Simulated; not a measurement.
# GdAu3, a composed functional: a self-consistent calculation at fixed positions

Program: an electronic-structure code (development build), plane waves with its own PAW datasets. The cell is a known structure type with other elements put in, at an estimated volume. It was generated, and needn't be a real material.

## Input

Lengths are in Å, energies in eV and positions fractional. Keys for the starting density, mixing and convergence are left out.

```yaml
crystal:
  lattice:
    - [4.269129, 0.0, 0.0]
    - [0.0, 4.269129, 0.0]
    - [0.0, 0.0, 4.269129]
  atoms:
    - { symbol: Gd, position: [0.0, 0.0, 0.0] }
    - { symbol: Au, position: [0.0, 0.5, 0.5] }
    - { symbol: Au, position: [0.5, 0.0, 0.5] }
    - { symbol: Au, position: [0.5, 0.5, 0.0] }
kpoints:
  mp_grid: { grid: [4, 4, 4], shift: [0.5, 0.5, 0.5] }
magnetization:
  spin_polarized: false
scf:
  occupations: { method: fermi_dirac }
  lower_state_search: standard
hamiltonian:
  pseudopotentials: { kind: paw }
  xc: { exchange: r2scan, correlation: pbesol }
basis:
  ecutwfc: 500
```

## Result

- Free energy: -48884.0772 eV per cell, -12221.0193 eV per atom (its zero depends on the PAW datasets)
- Energy extrapolated to zero smearing: -48884.0250 eV per cell
- Valence electrons: 75
- k-points at the start of the run: 32 (the crystal's symmetry wasn't imposed)
- Spin: not polarised

Electrons near each atom are the smooth valence density's integral over a sphere (radii in Å: Gd 1.40, Au 1.40). The spheres may overlap, only waves up to 11 Å⁻¹ are summed, and the values aren't ionic charges.

| Atom | Electrons |
|---|---|
| Gd 1 | 15.96 |
| Au 2 | 17.92 |
| Au 3 | 17.92 |
| Au 4 | 17.92 |

Long-wave Fourier components of the smooth valence density, as the integral over the cell of the density times exp(-iG·r), in electrons:

| h k l | d, Å | Re | Im |
|---|---|---|---|
| 0 0 1 | 4.269 | -1.51 | 0.00 |
| 0 1 0 | 4.269 | -1.51 | 0.00 |
| 1 0 0 | 4.269 | -1.51 | 0.00 |
| 0 1 1 | 3.019 | -1.19 | 0.00 |
| 0 1 -1 | 3.019 | -1.18 | 0.00 |
| 1 0 1 | 3.019 | -1.19 | 0.00 |
| 1 0 -1 | 3.019 | -1.18 | 0.00 |
| 1 1 0 | 3.019 | -1.19 | 0.00 |
| 1 -1 0 | 3.019 | -1.18 | 0.00 |
| 1 1 1 | 2.465 | 37.4 | 0.00 |
| 1 1 -1 | 2.465 | 37.4 | 0.00 |
| 1 -1 1 | 2.465 | 37.4 | 0.00 |
| 1 -1 -1 | 2.465 | 37.4 | 0.00 |
| 0 0 2 | 2.135 | 30.9 | 0.00 |

This state isn't known to be the ground state. Spin polarisation was switched off, and a magnetic state may lie much lower.
